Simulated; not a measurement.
# Sc4O6Zr2, r2SCAN: a self-consistent calculation at fixed positions

Program: an electronic-structure code (development build), plane waves with its own PAW datasets. The cell is a known structure type with other elements put in, then strained and with its atoms displaced. It was generated, and needn't be a real material.

## Input

Lengths are in Å, energies in eV and positions fractional. Keys for the starting density, mixing and convergence are left out.

```yaml
crystal:
  lattice:
    - [3.016154, 4.786588, -0.160843]
    - [2.787963, -4.649917, -0.018409]
    - [2.388992, 0.131247, -5.343615]
  atoms:
    - { symbol: Sc, position: [0.740541, 0.285251, 0.763214] }
    - { symbol: Sc, position: [0.26919, 0.743129, 0.248951] }
    - { symbol: O, position: [0.508404, 0.001756, 0.476984] }
    - { symbol: O, position: [0.975502, 0.495462, 0.971532] }
    - { symbol: Zr, position: [0.114809, 0.932892, 0.746612] }
    - { symbol: Zr, position: [0.902663, 0.087253, 0.265923] }
    - { symbol: O, position: [0.847601, 0.697404, 0.534324] }
    - { symbol: O, position: [0.297584, 0.157204, 0.976305] }
    - { symbol: O, position: [0.169487, 0.300434, 0.476184] }
    - { symbol: O, position: [0.678606, 0.837513, 0.998869] }
    - { symbol: Sc, position: [0.40189, 0.578699, 0.763246] }
    - { symbol: Sc, position: [0.588953, 0.415238, 0.266534] }
kpoints:
  mp_grid: { grid: [4, 4, 4], shift: [0.0, 0.0, 0.0] }
magnetization:
  spin_polarized: false
scf:
  occupations: { method: gaussian, width: 0.0194 }
  lower_state_search: "off"
hamiltonian:
  pseudopotentials: { kind: paw }
  xc: r2scan
basis:
  ecutwfc: 500
```

## Result

- Free energy: -20380.4883 eV per cell, -1698.3740 eV per atom (its zero depends on the PAW datasets)
- Energy extrapolated to zero smearing: -20380.4875 eV per cell
- Valence electrons: 104
- k-points at the start of the run: 36
- Spin: not polarised

Electrons near each atom are the smooth valence density's integral over a sphere (radii in Å: Sc 1.40, O 0.95, Zr 1.40). The spheres may overlap, only waves up to 11 Å⁻¹ are summed, and the values aren't ionic charges.

| Atom | Electrons |
|---|---|
| Sc 1 | 9.93 |
| Sc 2 | 9.81 |
| O 3 | 5.82 |
| O 4 | 5.80 |
| Zr 5 | 10.46 |
| Zr 6 | 10.40 |
| O 7 | 5.77 |
| O 8 | 5.79 |
| O 9 | 5.78 |
| O 10 | 5.73 |
| Sc 11 | 9.95 |
| Sc 12 | 10.00 |

Long-wave Fourier components of the smooth valence density, as its integral over the cell times exp(-iG·r), in electrons:

| h k l | d, Å | Re | Im |
|---|---|---|---|
| 0 0 1 | 5.266 | -0.42 | 1.39 |
| 1 -1 0 | 4.713 | 0.64 | -1.30 |
| 1 0 0 | 4.631 | -0.35 | -0.58 |
| 0 1 0 | 4.510 | 0.51 | -1.16 |
| 1 0 1 | 4.475 | 2.43 | 1.87 |
| 0 1 1 | 4.275 | -3.04 | -1.69 |
| 1 -1 1 | 3.561 | 3.97 | 1.18 |
| 1 -1 -1 | 3.464 | -6.62 | -0.17 |
| 1 0 -1 | 2.943 | -0.51 | -1.50 |
| 0 1 -1 | 2.939 | -1.61 | 2.48 |
| 1 1 1 | 2.894 | 1.27 | -3.53 |
| 1 0 2 | 2.824 | 4.87 | -0.46 |
| 0 1 2 | 2.748 | 10.0 | -0.47 |
| 2 -1 0 | 2.730 | 2.75 | -3.29 |

This state isn't known to be the ground state.
